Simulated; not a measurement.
# Ru3Hf, r2SCAN: a self-consistent calculation at fixed positions

Program: an electronic-structure code (development build), plane waves with its own PAW datasets. The cell is a known structure type with other elements put in, at an estimated volume. It was generated, and needn't be a real material.

## Input

Lengths are in Å, energies in eV and positions fractional. Keys for the starting density, mixing and convergence are left out.

```yaml
crystal:
  lattice:
    - [3.932, 0.0, 0.0]
    - [0.0, 3.932, 0.0]
    - [0.0, 0.0, 3.932]
  atoms:
    - { symbol: Ru, position: [0.0, 0.5, 0.5] }
    - { symbol: Ru, position: [0.5, 0.0, 0.5] }
    - { symbol: Ru, position: [0.5, 0.5, 0.0] }
    - { symbol: Hf, position: [0.0, 0.0, 0.0] }
kpoints:
  mp_grid: { grid: [5, 5, 5], shift: [0.0, 0.0, 0.0] }
magnetization:
  spin_polarized: false
scf:
  occupations: { method: fermi_dirac }
  lower_state_search: "off"
hamiltonian:
  pseudopotentials: { kind: paw }
  xc: r2scan
basis:
  ecutwfc: 500
```

## Result

- Free energy: -33405.9918 eV per cell, -8351.4979 eV per atom (its zero depends on the PAW datasets)
- Energy extrapolated to zero smearing: -33405.9005 eV per cell
- Valence electrons: 74
- k-points at the start of the run: 10
- Spin: not polarised

Electrons near each atom are the smooth valence density's integral over a sphere (radii in Å: Ru 1.40, Hf 1.40). The spheres may overlap, only waves up to 11 Å⁻¹ are summed, and the values aren't ionic charges.

| Atom | Electrons |
|---|---|
| Ru 1 | 15.33 |
| Ru 2 | 15.33 |
| Ru 3 | 15.33 |
| Hf 4 | 24.29 |

Long-wave Fourier components of the smooth valence density, as its integral over the cell times exp(-iG·r), in electrons:

| h k l | d, Å | Re | Im |
|---|---|---|---|
| 0 0 1 | 3.932 | 8.42 | 0.00 |
| 0 1 0 | 3.932 | 8.42 | 0.00 |
| 1 0 0 | 3.932 | 8.42 | 0.00 |
| 0 1 1 | 2.780 | 7.52 | 0.00 |
| 0 1 -1 | 2.780 | 7.52 | 0.00 |
| 1 0 1 | 2.780 | 7.52 | 0.00 |
| 1 0 -1 | 2.780 | 7.52 | 0.00 |
| 1 1 0 | 2.780 | 7.52 | 0.00 |
| 1 -1 0 | 2.780 | 7.52 | 0.00 |
| 1 1 1 | 2.270 | 34.8 | 0.00 |
| 1 1 -1 | 2.270 | 34.8 | 0.00 |
| 1 -1 1 | 2.270 | 34.8 | 0.00 |
| 1 -1 -1 | 2.270 | 34.8 | 0.00 |
| 0 0 2 | 1.966 | 28.6 | 0.00 |

This state isn't known to be the ground state.
